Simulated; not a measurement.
# Mg2Sb2Ce, r2SCAN: a self-consistent calculation at fixed positions

Program: an electronic-structure code (development build), plane waves with its own PAW datasets. The cell is a known structure type with other elements put in, then strained and with its atoms displaced. It was generated, and needn't be a real material.

## Input

Lengths are in Å, energies in eV and positions fractional. Keys for the starting density, mixing and convergence are left out.

```yaml
crystal:
  lattice:
    - [2.504011, 3.986653, -0.094667]
    - [-2.431457, 3.944764, -0.034066]
    - [-0.102907, -0.12621, 8.189324]
  atoms:
    - { symbol: Mg, position: [0.348933, 0.327161, 0.639119] }
    - { symbol: Mg, position: [0.738788, 0.680847, 0.354957] }
    - { symbol: Sb, position: [0.287495, 0.459976, 0.256632] }
    - { symbol: Sb, position: [0.588062, 0.696571, 0.701046] }
    - { symbol: Ce, position: [0.014667, 0.977518, 0.98294] }
kpoints:
  mp_grid: { grid: [4, 4, 3], shift: [0.0, 0.0, 0.0] }
magnetization:
  spin_polarized: true
scf:
  occupations: { method: fermi_dirac }
hamiltonian:
  pseudopotentials: { kind: paw }
  xc: r2scan
basis:
  ecutwfc: 500
```

## Result

- Free energy: -23443.1479 eV per cell, -4688.6296 eV per atom (its zero depends on the PAW datasets)
- Energy extrapolated to zero smearing: -23443.0870 eV per cell
- Valence electrons: 62
- k-points at the start of the run: 26
- Spin: collinear
- Total spin moment of the cell: about 1.7 μB

Electrons near each atom are the smooth valence density's integral over a sphere (radii in Å: Mg 1.40, Sb 1.40, Ce 1.40). The spheres may overlap, only waves up to 11 Å⁻¹ are summed, and the values aren't ionic charges. The spin moments are the program's own, from other spheres that don't overlap.

| Atom | Electrons | Spin moment, μB |
|---|---|---|
| Mg 1 | 8.99 | 0.01 |
| Mg 2 | 8.94 | 0.00 |
| Sb 3 | 13.30 | -0.01 |
| Sb 4 | 13.33 | -0.01 |
| Ce 5 | 9.26 | 1.35 |

Long-wave Fourier components of the smooth valence density, as its integral over the cell times exp(-iG·r), in electrons:

| h k l | d, Å | Re | Im |
|---|---|---|---|
| 0 0 1 | 8.184 | -6.27 | 0.23 |
| 1 0 0 | 4.221 | -10.5 | -4.31 |
| 0 1 0 | 4.157 | -14.8 | 9.01 |
| 0 0 2 | 4.092 | -16.9 | -4.17 |
| 1 1 0 | 3.964 | -6.30 | 3.82 |
| 1 0 -1 | 3.810 | 17.1 | 6.01 |
| 0 1 1 | 3.713 | 10.4 | 5.42 |
| 0 1 -1 | 3.700 | 13.1 | -9.23 |
| 1 0 1 | 3.696 | 7.53 | -11.0 |
| 1 1 -1 | 3.612 | 1.09 | -0.50 |
| 1 1 1 | 3.524 | 24.0 | 2.13 |
| 1 0 -2 | 2.995 | 22.5 | -5.12 |
| 0 1 2 | 2.922 | 8.99 | -2.22 |
| 0 1 -2 | 2.910 | 23.6 | -6.66 |

This state isn't known to be the ground state. An open f shell has many self-consistent states, and a run often ends in a higher one.
